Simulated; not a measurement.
# Y6Cl4Ge6, PBEsol: a self-consistent calculation at fixed positions

Program: an electronic-structure code (development build), plane waves with its own PAW datasets. The cell is a known structure type with other elements put in, then strained and with its atoms displaced. It was generated, and needn't be a real material.

## Input

Lengths are in Å, energies in eV and positions fractional. Keys for the starting density, mixing and convergence are left out.

```yaml
crystal:
  lattice:
    - [-0.005762, 4.161673, -0.001591]
    - [8.380572, -2.092936, 0.136139]
    - [1.271276, 0.001868, -10.513526]
  atoms:
    - { symbol: "Y", position: [0.388737, 0.755957, 0.499524] }
    - { symbol: "Y", position: [0.622148, 0.232092, 0.510729] }
    - { symbol: "Y", position: [0.691724, 0.357505, 0.848821] }
    - { symbol: "Y", position: [0.317423, 0.626879, 0.151903] }
    - { symbol: "Y", position: [0.458594, 0.931293, 0.826938] }
    - { symbol: "Y", position: [0.532876, 0.061458, 0.170637] }
    - { symbol: Cl, position: [0.764711, 0.543526, 0.61356] }
    - { symbol: Cl, position: [0.210053, 0.462622, 0.388692] }
    - { symbol: Ge, position: [0.0907, 0.137784, 0.956079] }
    - { symbol: Ge, position: [0.917444, 0.858188, 0.044771] }
    - { symbol: Cl, position: [0.308601, 0.590024, 0.870441] }
    - { symbol: Cl, position: [0.707965, 0.41136, 0.12274] }
    - { symbol: Ge, position: [0.980387, 0.945235, 0.615138] }
    - { symbol: Ge, position: [0.034736, 0.045068, 0.388386] }
    - { symbol: Ge, position: [0.098564, 0.199513, 0.718585] }
    - { symbol: Ge, position: [0.890148, 0.799635, 0.287713] }
kpoints:
  mp_grid: { grid: [5, 2, 2], shift: [0.5, 0.5, 0.5] }
magnetization:
  spin_polarized: false
scf:
  occupations: { method: fermi_dirac, width: 0.0381 }
  lower_state_search: "off"
hamiltonian:
  pseudopotentials: { kind: paw }
  xc: pbesol
basis:
  ecutwfc: 420
```

## Result

- Free energy: -52555.0722 eV per cell, -3284.6920 eV per atom (its zero depends on the PAW datasets)
- Energy extrapolated to zero smearing: -52555.0564 eV per cell
- Valence electrons: 178
- k-points at the start of the run: 10
- Spin: not polarised

Electrons near each atom are the smooth valence density's integral over a sphere (radii in Å: Y 1.40, Cl 1.28, Ge 1.40). The spheres may overlap, only waves up to 11 Å⁻¹ are summed, and the values aren't ionic charges.

| Atom | Electrons |
|---|---|
| Y 1 | 8.82 |
| Y 2 | 8.82 |
| Y 3 | 8.89 |
| Y 4 | 8.87 |
| Y 5 | 8.89 |
| Y 6 | 8.89 |
| Cl 7 | 6.24 |
| Cl 8 | 6.24 |
| Ge 9 | 13.17 |
| Ge 10 | 13.14 |
| Cl 11 | 6.22 |
| Cl 12 | 6.24 |
| Ge 13 | 13.14 |
| Ge 14 | 13.13 |
| Ge 15 | 13.18 |
| Ge 16 | 13.15 |

Long-wave Fourier components of the smooth valence density, as its integral over the cell times exp(-iG·r), in electrons:

| h k l | d, Å | Re | Im |
|---|---|---|---|
| 0 0 1 | 10.533 | 0.01 | 1.25 |
| 0 1 0 | 8.333 | 33.6 | 1.13 |
| 0 1 1 | 6.893 | 19.9 | -0.78 |
| 0 1 -1 | 6.228 | -25.8 | -1.86 |
| 0 0 2 | 5.266 | 5.53 | -0.49 |
| 0 1 2 | 4.677 | 13.9 | 0.72 |
| 0 1 -2 | 4.256 | -4.15 | -0.41 |
| 0 2 0 | 4.167 | 2.37 | -0.26 |
| 1 -1 0 | 4.040 | 30.4 | -0.60 |
| 1 0 0 | 4.035 | 28.4 | -0.47 |
| 0 2 1 | 4.020 | -0.77 | -1.86 |
| 1 -1 -1 | 3.804 | 1.97 | 0.50 |
| 1 0 1 | 3.801 | 1.97 | -0.35 |
| 0 2 -1 | 3.744 | -0.38 | 2.37 |

This state isn't known to be the ground state.
